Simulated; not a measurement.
# O2Cs2Ru, r2SCAN with spin-orbit coupling: a self-consistent calculation at fixed positions

Program: an electronic-structure code (development build), plane waves with its own PAW datasets. The cell is a known structure type with other elements put in, then strained and with its atoms displaced. It was generated, and needn't be a real material.

## Input

Lengths are in Å, energies in eV and positions fractional. Keys for the starting density, mixing and convergence are left out.

```yaml
crystal:
  lattice:
    - [5.707531, 0.015901, -0.054541]
    - [-2.839995, 4.997237, -0.008121]
    - [-0.050659, -0.037958, 5.201326]
  atoms:
    - { symbol: O, position: [0.998094, 0.999054, 0.392147] }
    - { symbol: O, position: [0.014823, 0.978481, 0.604982] }
    - { symbol: Cs, position: [0.325429, 0.672912, 0.267896] }
    - { symbol: Cs, position: [0.657193, 0.325882, 0.718904] }
    - { symbol: Ru, position: [0.001068, 0.989183, 0.005594] }
kpoints:
  mp_grid: { grid: [4, 4, 4], shift: [0.5, 0.0, 0.0] }
magnetization:
  noncollinear: true
  spin_orbit: true
scf:
  occupations: { method: fermi_dirac }
hamiltonian:
  pseudopotentials: { kind: paw_fr }
  xc: r2scan
basis:
  ecutwfc: 500
```

## Result

- Free energy: -18360.2981 eV per cell, -3672.0596 eV per atom (its zero depends on the PAW datasets)
- Energy extrapolated to zero smearing: -18360.2350 eV per cell
- Valence electrons: 46
- k-points at the start of the run: 32
- Spin: spinor wavefunctions, with every site's spin moment under 0.01 μB

Electrons near each atom are the smooth valence density's integral over a sphere (radii in Å: O 0.95, Cs 1.40, Ru 1.40). The spheres may overlap, only waves up to 11 Å⁻¹ are summed, and the values aren't ionic charges.

| Atom | Electrons |
|---|---|
| O 1 | 6.47 |
| O 2 | 6.45 |
| Cs 3 | 6.69 |
| Cs 4 | 6.69 |
| Ru 5 | 15.02 |

Long-wave Fourier components of the smooth valence density, as its integral over the cell times exp(-iG·r), in electrons:

| h k l | d, Å | Re | Im |
|---|---|---|---|
| 0 0 1 | 5.200 | 3.50 | -0.64 |
| 0 1 0 | 5.005 | 18.6 | 1.63 |
| 1 0 0 | 4.969 | 18.1 | -0.83 |
| 1 -1 0 | 4.946 | 17.6 | -2.48 |
| 1 0 -1 | 3.636 | 11.3 | 0.81 |
| 0 1 -1 | 3.632 | -2.41 | 0.97 |
| 1 -1 -1 | 3.601 | -2.93 | 0.48 |
| 0 1 1 | 3.580 | 11.1 | 0.10 |
| 1 -1 1 | 3.567 | 11.9 | 0.13 |
| 1 0 1 | 3.550 | -2.09 | -0.82 |
| 1 1 0 | 2.887 | 22.9 | 1.13 |
| 1 -2 0 | 2.874 | 22.4 | -2.53 |
| 2 -1 0 | 2.853 | 22.3 | -1.42 |
| 0 0 2 | 2.600 | 6.23 | -0.94 |

A later search on this cell and these settings reached a state 16 meV per atom lower, so the state above isn't the ground state.
